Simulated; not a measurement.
# Se4VMo2, BLYP: a self-consistent calculation at fixed positions

Program: an electronic-structure code (development build), plane waves with its own PAW datasets. The cell is a known structure type with other elements put in, at an estimated volume. It was generated, and needn't be a real material.

## Input

Lengths are in Å, energies in eV and positions fractional. Keys for the starting density, mixing and convergence are left out.

```yaml
crystal:
  lattice:
    - [0.0, 3.354258, 0.0]
    - [6.166403, 0.0, 0.0]
    - [-2.776146, 1.677129, -6.040442]
  atoms:
    - { symbol: Se, position: [0.3675, 0.9726, 0.265] }
    - { symbol: Se, position: [0.6325, 0.0274, 0.735] }
    - { symbol: V, position: [0.0, 0.0, 0.0] }
    - { symbol: Se, position: [0.8938, 0.4493, 0.2124] }
    - { symbol: Se, position: [0.1062, 0.5507, 0.7876] }
    - { symbol: Mo, position: [0.2561, 0.6904, 0.4878] }
    - { symbol: Mo, position: [0.7439, 0.3096, 0.5122] }
kpoints:
  mp_grid: { grid: [6, 3, 3], shift: [0.0, 0.0, 0.5] }
magnetization:
  spin_polarized: false
scf:
  occupations: { method: fermi_dirac }
  lower_state_search: "off"
hamiltonian:
  pseudopotentials: { kind: paw }
  xc: blyp
basis:
  ecutwfc: 420
```

## Result

- Free energy: -34780.2682 eV per cell, -4968.6097 eV per atom (its zero depends on the PAW datasets)
- Energy extrapolated to zero smearing: -34780.1683 eV per cell
- Valence electrons: 105
- k-points at the start of the run: 28
- Spin: not polarised

Electrons near each atom are the smooth valence density's integral over a sphere (radii in Å: Se 1.40, V 1.40, Mo 1.40). The spheres may overlap, only waves up to 11 Å⁻¹ are summed, and the values aren't ionic charges.

| Atom | Electrons |
|---|---|
| Se 1 | 15.30 |
| Se 2 | 15.30 |
| V 3 | 12.41 |
| Se 4 | 15.39 |
| Se 5 | 15.39 |
| Mo 6 | 12.87 |
| Mo 7 | 12.87 |

Long-wave Fourier components of the smooth valence density, as its integral over the cell times exp(-iG·r), in electrons:

| h k l | d, Å | Re | Im |
|---|---|---|---|
| 0 0 1 | 6.040 | -8.22 | 0.00 |
| 0 1 0 | 5.603 | 3.70 | 0.00 |
| 0 1 -1 | 5.377 | 12.8 | 0.00 |
| 0 1 1 | 3.452 | 6.34 | 0.00 |
| 0 1 -2 | 3.295 | 6.31 | 0.00 |
| 1 0 0 | 3.232 | 10.7 | 0.00 |
| 1 0 1 | 3.232 | 10.7 | 0.00 |
| 0 2 -1 | 3.079 | 2.77 | 0.00 |
| 0 0 2 | 3.020 | -17.3 | 0.00 |
| 1 1 0 | 2.946 | -0.83 | 0.00 |
| 1 -1 1 | 2.946 | -0.83 | 0.00 |
| 0 2 0 | 2.801 | 33.9 | 0.00 |
| 0 2 -2 | 2.689 | -41.0 | 0.00 |
| 1 1 1 | 2.673 | -39.6 | 0.00 |

This state isn't known to be the ground state.
